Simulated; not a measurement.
# KBeN3O6, r2SCAN: a self-consistent calculation at fixed positions

Program: an electronic-structure code (development build), plane waves with its own PAW datasets. The cell is a known structure type with other elements put in, at an estimated volume. It was generated, and needn't be a real material.

## Input

Lengths are in Å, energies in eV and positions fractional. Keys for the starting density, mixing and convergence are left out.

```yaml
crystal:
  lattice:
    - [5.127223, 0.0, 0.0]
    - [0.0, 5.127223, 0.0]
    - [0.0, 0.0, 5.127223]
  atoms:
    - { symbol: K, position: [0.0, 0.0, 0.0] }
    - { symbol: Be, position: [0.5, 0.5, 0.5] }
    - { symbol: "N", position: [0.0, 0.5, 0.5] }
    - { symbol: "N", position: [0.5, 0.0, 0.5] }
    - { symbol: "N", position: [0.5, 0.5, 0.0] }
    - { symbol: O, position: [0.0, 0.24, 0.5] }
    - { symbol: O, position: [0.0, 0.76, 0.5] }
    - { symbol: O, position: [0.5, 0.0, 0.24] }
    - { symbol: O, position: [0.5, 0.0, 0.76] }
    - { symbol: O, position: [0.24, 0.5, 0.0] }
    - { symbol: O, position: [0.76, 0.5, 0.0] }
kpoints:
  mp_grid: { grid: [4, 4, 4], shift: [0.0, 0.0, 0.0] }
magnetization:
  spin_polarized: false
scf:
  occupations: { method: fermi_dirac, width: 0.0356 }
  lower_state_search: "off"
hamiltonian:
  pseudopotentials: { kind: paw }
  xc: r2scan
basis:
  ecutwfc: 500
```

## Result

- Free energy: -6176.4436 eV per cell, -561.4949 eV per atom (its zero depends on the PAW datasets)
- Energy extrapolated to zero smearing: -6176.4237 eV per cell
- Valence electrons: 62
- k-points at the start of the run: 11
- Spin: not polarised

Electrons near each atom are the smooth valence density's integral over a sphere (radii in Å: K 1.40, Be 1.31, N 1.02, O 0.95). The spheres may overlap, only waves up to 11 Å⁻¹ are summed, and the values aren't ionic charges.

| Atom | Electrons |
|---|---|
| K 1 | 7.85 |
| Be 2 | 1.05 |
| N 3 | 5.41 |
| N 4 | 5.41 |
| N 5 | 5.41 |
| O 6 | 5.70 |
| O 7 | 5.70 |
| O 8 | 5.70 |
| O 9 | 5.70 |
| O 10 | 5.70 |
| O 11 | 5.70 |

Long-wave Fourier components of the smooth valence density, as its integral over the cell times exp(-iG·r), in electrons:

| h k l | d, Å | Re | Im |
|---|---|---|---|
| 0 0 1 | 5.127 | 2.45 | 0.00 |
| 0 1 0 | 5.127 | 2.45 | 0.00 |
| 1 0 0 | 5.127 | 2.45 | 0.00 |
| 0 1 1 | 3.626 | -6.63 | 0.00 |
| 0 1 -1 | 3.626 | -6.63 | 0.00 |
| 1 0 1 | 3.626 | -6.63 | 0.00 |
| 1 0 -1 | 3.626 | -6.63 | 0.00 |
| 1 1 0 | 3.626 | -6.63 | 0.00 |
| 1 -1 0 | 3.626 | -6.63 | 0.00 |
| 1 1 1 | 2.960 | 12.1 | 0.00 |
| 1 1 -1 | 2.960 | 12.1 | 0.00 |
| 1 -1 1 | 2.960 | 12.1 | 0.00 |
| 1 -1 -1 | 2.960 | 12.1 | 0.00 |
| 0 0 2 | 2.564 | 19.9 | 0.00 |

This state isn't known to be the ground state.
